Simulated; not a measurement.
# O6Cl2Co2Sr4, r2SCAN: a self-consistent calculation at fixed positions

Program: an electronic-structure code (development build), plane waves with its own PAW datasets. The cell is strained, with displaced atoms. It was generated, and needn't be a real material.

## Input

Lengths are in Å, energies in eV and positions fractional. Keys for the starting density, mixing and convergence are left out.

```yaml
crystal:
  lattice:
    - [3.807763, -0.109126, -0.09601]
    - [-0.109126, 3.846871, 0.063091]
    - [-0.351531, 0.231002, 14.073663]
  atoms:
    - { symbol: O, position: [0.258756, 0.750642, 0.227086] }
    - { symbol: O, position: [0.780661, 0.232075, 0.227265] }
    - { symbol: O, position: [0.730224, 0.246221, 0.759709] }
    - { symbol: O, position: [0.256423, 0.843184, 0.766569] }
    - { symbol: Cl, position: [0.224474, 0.244651, 0.424209] }
    - { symbol: Cl, position: [0.765048, 0.72295, 0.578881] }
    - { symbol: Co, position: [0.227548, 0.265246, 0.193683] }
    - { symbol: Co, position: [0.739062, 0.762117, 0.784642] }
    - { symbol: Sr, position: [0.724439, 0.726779, 0.103855] }
    - { symbol: Sr, position: [0.275778, 0.213555, 0.909243] }
    - { symbol: O, position: [0.272868, 0.221126, 0.07617] }
    - { symbol: O, position: [0.766561, 0.739838, 0.928559] }
    - { symbol: Sr, position: [0.7191, 0.779895, 0.327545] }
    - { symbol: Sr, position: [0.286107, 0.288979, 0.672145] }
kpoints:
  mp_grid: { grid: [5, 5, 2], shift: [0.0, 0.5, 0.0] }
magnetization:
  spin_polarized: false
scf:
  occupations: { method: fermi_dirac }
  lower_state_search: "off"
hamiltonian:
  pseudopotentials: { kind: paw }
  xc: r2scan
basis:
  ecutwfc: 500
```

## Result

- Free energy: -30076.0100 eV per cell, -2148.2864 eV per atom (its zero depends on the PAW datasets)
- Energy extrapolated to zero smearing: -30076.0005 eV per cell
- Valence electrons: 124
- k-points at the start of the run: 26
- Spin: not polarised

Electrons near each atom are the smooth valence density's integral over a sphere (radii in Å: O 0.95, Cl 1.28, Co 1.39, Sr 1.40). The spheres may overlap, only waves up to 11 Å⁻¹ are summed, and the values aren't ionic charges.

| Atom | Electrons |
|---|---|
| O 1 | 5.76 |
| O 2 | 5.79 |
| O 3 | 5.80 |
| O 4 | 5.78 |
| Cl 5 | 6.27 |
| Cl 6 | 6.27 |
| Co 7 | 17.99 |
| Co 8 | 17.21 |
| Sr 9 | 8.17 |
| Sr 10 | 8.12 |
| O 11 | 5.80 |
| O 12 | 5.62 |
| Sr 13 | 8.30 |
| Sr 14 | 8.50 |

Long-wave Fourier components of the smooth valence density, as its integral over the cell times exp(-iG·r), in electrons:

| h k l | d, Å | Re | Im |
|---|---|---|---|
| 0 0 1 | 14.055 | 17.3 | 0.06 |
| 0 0 2 | 7.028 | -38.5 | -5.82 |
| 0 0 3 | 4.685 | -18.0 | -4.68 |
| 0 1 0 | 3.841 | 3.35 | -0.64 |
| 1 0 0 | 3.800 | -2.52 | 0.04 |
| 0 1 1 | 3.734 | -15.3 | 0.98 |
| 1 0 -1 | 3.714 | 16.9 | 1.78 |
| 0 1 -1 | 3.676 | 18.9 | -4.09 |
| 1 0 1 | 3.624 | -19.0 | -5.94 |
| 0 0 4 | 3.514 | 9.78 | 6.88 |
| 0 1 2 | 3.415 | -16.8 | 3.39 |
| 1 0 -2 | 3.413 | 14.1 | -2.15 |
| 0 1 -2 | 3.328 | 11.3 | -6.92 |
| 1 0 2 | 3.276 | -12.7 | -3.14 |

This state isn't known to be the ground state.
